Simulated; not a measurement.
# SmN, a composed functional: a self-consistent calculation at fixed positions

Program: an electronic-structure code (development build), plane waves with its own PAW datasets. The cell matches entry 1537955 of the Crystallography Open Database, at 1.031 times its volume per atom.

## Input

Lengths are in Å, energies in eV and positions fractional. Keys for the starting density, mixing and convergence are left out.

```yaml
crystal:
  lattice:
    - [0.0, 2.539711, 2.539711]
    - [2.539711, 0.0, 2.539711]
    - [2.539711, 2.539711, 0.0]
  atoms:
    - { symbol: Sm, position: [0.0, 0.0, 0.0], spin: 5.0 }
    - { symbol: "N", position: [0.5, 0.5, 0.5] }
kpoints:
  mp_grid: { grid: [4, 4, 4], shift: [0, 0, 0] }
magnetization:
  spin_polarized: true
scf:
  occupations: { method: fermi_dirac }
hamiltonian:
  pseudopotentials: { kind: paw }
  xc:
    exchange: pbe
    correlation: pbe
    exx: { coeff: 0.156, omega: 0.138 }
basis:
  ecutwfc: 420
```

## Result

The hybrid ran on the mesh above. Its free energy and density were then corrected to a 6×6×6 mesh, by adding the change that a PBE run showed between the two meshes.

- Free energy: -8632.0060 eV per cell, -4316.0030 eV per atom (its zero depends on the PAW datasets)
- Valence electrons: 21
- Spin: collinear
- Total spin moment of the cell: about 5.0 μB

Electrons near each atom are the smooth valence density's integral over a sphere (radii in Å: Sm 1.40, N 1.02). The spheres may overlap, only waves up to 11 Å⁻¹ are summed, and the values aren't ionic charges. The spin moments are the program's own, from other spheres that don't overlap.

| Atom | Electrons | Spin moment, μB |
|---|---|---|
| Sm 1 | 13.67 | 4.99 |
| N 2 | 4.79 | -0.18 |

Long-wave Fourier components of the smooth valence density, as its integral over the cell times exp(-iG·r), in electrons:

| h k l | d, Å | Re | Im |
|---|---|---|---|
| 0 0 1 | 2.933 | 4.97 | 0.00 |
| 0 1 0 | 2.933 | 4.97 | 0.00 |
| 1 0 0 | 2.933 | 4.97 | 0.00 |
| 1 1 1 | 2.933 | 4.97 | 0.00 |
| 0 1 1 | 2.540 | 10.2 | 0.00 |
| 1 0 1 | 2.540 | 10.2 | 0.00 |
| 1 1 0 | 2.540 | 10.2 | 0.00 |
| 0 1 -1 | 1.796 | 5.67 | 0.00 |
| 1 0 -1 | 1.796 | 5.64 | 0.00 |
| 1 1 2 | 1.796 | 5.64 | 0.00 |
| 1 2 1 | 1.796 | 5.64 | 0.00 |
| 1 -1 0 | 1.796 | 5.64 | 0.00 |
| 2 1 1 | 1.796 | 5.67 | 0.00 |
| 0 1 2 | 1.532 | 1.73 | 0.00 |

This state isn't known to be the ground state. An open f shell has many self-consistent states, and a run often ends in a higher one.
